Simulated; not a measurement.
# Ca2SbMnO6, PBE: a self-consistent calculation at fixed positions

Program: an electronic-structure code (development build), plane waves with its own PAW datasets. The cell is a known structure type with other elements put in, then strained and with its atoms displaced. It was generated, and needn't be a real material.

## Input

Lengths are in Å, energies in eV and positions fractional. Keys for the starting density, mixing and convergence are left out.

```yaml
crystal:
  lattice:
    - [0.116587, 5.596928, -0.19275]
    - [5.345773, 0.116587, 0.167067]
    - [2.609659, 2.99696, -4.015416]
  atoms:
    - { symbol: Ca, position: [0.223568, 0.754086, 0.50073] }
    - { symbol: Ca, position: [0.748383, 0.279329, 0.489201] }
    - { symbol: Sb, position: [0.008565, 0.994422, 0.002799] }
    - { symbol: Mn, position: [0.494715, 0.473321, 0.023375] }
    - { symbol: O, position: [0.748184, 0.750477, 0.46741] }
    - { symbol: O, position: [0.218286, 0.202001, 0.551717] }
    - { symbol: O, position: [0.246652, 0.284034, 0.947674] }
    - { symbol: O, position: [0.263035, 0.758088, 0.969568] }
    - { symbol: O, position: [0.776445, 0.782551, 0.960381] }
    - { symbol: O, position: [0.755905, 0.250665, 0.981901] }
kpoints:
  mp_grid: { grid: [4, 4, 5], shift: [0.5, 0.0, 0.5] }
magnetization:
  spin_polarized: false
scf:
  occupations: { method: fermi_dirac }
  lower_state_search: "off"
hamiltonian:
  pseudopotentials: { kind: paw }
  xc: pbe
basis:
  ecutwfc: 420
```

## Result

- Free energy: -17423.7354 eV per cell, -1742.3735 eV per atom (its zero depends on the PAW datasets)
- Energy extrapolated to zero smearing: -17423.5903 eV per cell
- Valence electrons: 86
- k-points at the start of the run: 40
- Spin: not polarised

Electrons near each atom are the smooth valence density's integral over a sphere (radii in Å: Ca 1.40, Sb 1.40, Mn 1.40, O 0.95). The spheres may overlap, only waves up to 11 Å⁻¹ are summed, and the values aren't ionic charges.

| Atom | Electrons |
|---|---|
| Ca 1 | 8.37 |
| Ca 2 | 8.36 |
| Sb 3 | 15.02 |
| Mn 4 | 14.94 |
| O 5 | 5.76 |
| O 6 | 5.82 |
| O 7 | 5.77 |
| O 8 | 5.80 |
| O 9 | 5.73 |
| O 10 | 5.79 |

Long-wave Fourier components of the smooth valence density, as its integral over the cell times exp(-iG·r), in electrons:

| h k l | d, Å | Re | Im |
|---|---|---|---|
| 1 0 1 | 4.736 | 1.83 | 0.95 |
| 0 1 0 | 4.571 | -0.28 | -1.24 |
| 1 0 0 | 4.428 | 1.72 | -0.87 |
| 0 1 1 | 4.309 | 0.83 | 0.06 |
| 0 0 1 | 3.989 | 18.8 | 2.81 |
| 1 1 1 | 3.948 | 18.9 | 2.68 |
| 1 -1 0 | 3.771 | 18.7 | -3.77 |
| 1 -1 1 | 2.878 | 19.4 | 2.09 |
| 1 1 2 | 2.811 | 20.6 | -2.72 |
| 1 1 0 | 2.802 | 20.5 | 1.20 |
| 2 0 1 | 2.791 | 19.8 | 0.08 |
| 0 2 1 | 2.667 | 18.6 | 2.68 |
| 1 -1 -1 | 2.621 | 18.9 | 1.32 |
| 1 0 2 | 2.470 | -3.06 | 2.46 |

This state isn't known to be the ground state.
